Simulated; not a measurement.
# Sb2Ce3S8Na, r2SCAN: a self-consistent calculation at fixed positions

Program: an electronic-structure code (development build), plane waves with its own PAW datasets. The cell is a known structure type with other elements put in, then strained and with its atoms displaced. It was generated, and needn't be a real material.

## Input

Lengths are in Å, energies in eV and positions fractional. Keys for the starting density, mixing and convergence are left out.

```yaml
crystal:
  lattice:
    - [3.91082, 6.839344, 0.021573]
    - [-3.9035, 6.835118, -0.006401]
    - [0.022405, 0.007016, 6.333037]
  atoms:
    - { symbol: Sb, position: [0.664332, 0.687721, 0.364211] }
    - { symbol: Sb, position: [0.31584, 0.33801, 0.643322] }
    - { symbol: Ce, position: [0.516037, 0.511409, 0.996634] }
    - { symbol: Ce, position: [0.992115, 0.491159, 0.00705] }
    - { symbol: Ce, position: [0.491787, 0.008224, 0.995118] }
    - { symbol: S, position: [0.636395, 0.67741, 0.750339] }
    - { symbol: S, position: [0.318359, 0.324802, 0.228868] }
    - { symbol: S, position: [0.332983, 0.846407, 0.206621] }
    - { symbol: S, position: [0.846171, 0.320505, 0.252323] }
    - { symbol: S, position: [0.84606, 0.793451, 0.293822] }
    - { symbol: S, position: [0.150908, 0.16607, 0.76045] }
    - { symbol: S, position: [0.155223, 0.658987, 0.725304] }
    - { symbol: S, position: [0.657916, 0.146278, 0.784152] }
    - { symbol: Na, position: [0.989963, 0.007961, 0.505224] }
kpoints:
  mp_grid: { grid: [3, 3, 3], shift: [0.5, 0.0, 0.0] }
magnetization:
  spin_polarized: false
scf:
  occupations: { method: fermi_dirac }
  lower_state_search: standard
hamiltonian:
  pseudopotentials: { kind: paw }
  xc: r2scan
basis:
  ecutwfc: 500
```

## Result

- Free energy: -41515.0771 eV per cell, -2965.3626 eV per atom (its zero depends on the PAW datasets)
- Energy extrapolated to zero smearing: -41514.8113 eV per cell
- Valence electrons: 123
- k-points at the start of the run: 14
- Spin: not polarised

Electrons near each atom are the smooth valence density's integral over a sphere (radii in Å: Sb 1.40, Ce 1.40, S 1.32, Na 1.40). The spheres may overlap, only waves up to 11 Å⁻¹ are summed, and the values aren't ionic charges.

| Atom | Electrons |
|---|---|
| Sb 1 | 13.65 |
| Sb 2 | 13.40 |
| Ce 3 | 9.44 |
| Ce 4 | 9.47 |
| Ce 5 | 9.59 |
| S 6 | 5.58 |
| S 7 | 5.49 |
| S 8 | 5.51 |
| S 9 | 5.41 |
| S 10 | 5.75 |
| S 11 | 5.45 |
| S 12 | 5.49 |
| S 13 | 5.51 |
| Na 14 | 8.32 |

Long-wave Fourier components of the smooth valence density, as its integral over the cell times exp(-iG·r), in electrons:

| h k l | d, Å | Re | Im |
|---|---|---|---|
| 1 1 0 | 6.837 | -18.9 | -3.36 |
| 1 0 0 | 6.788 | -12.5 | -0.22 |
| 0 1 0 | 6.781 | -12.8 | 0.47 |
| 0 0 1 | 6.333 | 4.66 | 0.93 |
| 1 1 1 | 4.651 | -21.6 | -2.00 |
| 1 0 1 | 4.647 | 4.63 | -2.00 |
| 1 1 -1 | 4.641 | 9.36 | -5.16 |
| 0 1 -1 | 4.640 | -22.5 | -3.06 |
| 0 1 1 | 4.617 | 7.53 | -2.81 |
| 1 0 -1 | 4.614 | -26.2 | -0.24 |
| 2 1 0 | 3.939 | 22.0 | 3.48 |
| 1 2 0 | 3.935 | 22.0 | -0.60 |
| 1 -1 0 | 3.907 | 21.4 | 3.76 |
| 2 2 0 | 3.419 | 2.63 | -2.95 |

This state isn't known to be the ground state.
